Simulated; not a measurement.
# ZrRh, a composed functional: a self-consistent calculation at fixed positions

Program: an electronic-structure code (development build), plane waves with its own PAW datasets. The cell is strained, with displaced atoms. It was generated, and needn't be a real material.

## Input

Lengths are in Å, energies in eV and positions fractional. Keys for the starting density, mixing and convergence are left out.

```yaml
crystal:
  lattice:
    - [3.401302, 0.004646, -0.031655]
    - [0.004646, 3.414497, 0.012177]
    - [-0.031655, 0.012177, 3.315569]
  atoms:
    - { symbol: Zr, position: [0.49766, 0.489892, 0.486449] }
    - { symbol: Rh, position: [0.013058, 0.983409, 0.989735] }
kpoints:
  mp_grid: { grid: [5, 5, 5], shift: [0.5, 0.0, 0.0] }
magnetization:
  spin_polarized: false
scf:
  occupations: { method: fermi_dirac }
  lower_state_search: "off"
hamiltonian:
  pseudopotentials: { kind: paw }
  xc: { exchange: b88, correlation: lyp }
basis:
  ecutwfc: 420
```

## Result

- Free energy: -10615.2441 eV per cell, -5307.6221 eV per atom (its zero depends on the PAW datasets)
- Energy extrapolated to zero smearing: -10615.2069 eV per cell
- Valence electrons: 29
- k-points at the start of the run: 63
- Spin: not polarised

Electrons near each atom are the smooth valence density's integral over a sphere (radii in Å: Zr 1.40, Rh 1.40). The spheres may overlap, only waves up to 11 Å⁻¹ are summed, and the values aren't ionic charges.

| Atom | Electrons |
|---|---|
| Zr 1 | 9.97 |
| Rh 2 | 16.26 |

Long-wave Fourier components of the smooth valence density, as its integral over the cell times exp(-iG·r), in electrons:

| h k l | d, Å | Re | Im |
|---|---|---|---|
| 0 1 0 | 3.414 | 5.06 | 0.81 |
| 1 0 0 | 3.401 | 5.04 | -1.08 |
| 0 0 1 | 3.315 | 5.08 | 0.19 |
| 1 1 0 | 2.413 | 13.0 | 0.53 |
| 1 -1 0 | 2.406 | 12.8 | -1.80 |
| 1 0 -1 | 2.397 | 12.8 | -1.55 |
| 0 1 1 | 2.387 | 12.6 | 2.06 |
| 0 1 -1 | 2.370 | 12.7 | 0.24 |
| 1 0 1 | 2.352 | 12.5 | 0.27 |
| 1 -1 -1 | 1.965 | 3.16 | -1.18 |
| 1 1 -1 | 1.959 | 3.31 | -0.25 |
| 1 1 1 | 1.943 | 3.30 | 0.06 |
| 1 -1 1 | 1.930 | 3.21 | -0.86 |
| 0 2 0 | 1.707 | 7.06 | 1.31 |

This state isn't known to be the ground state.
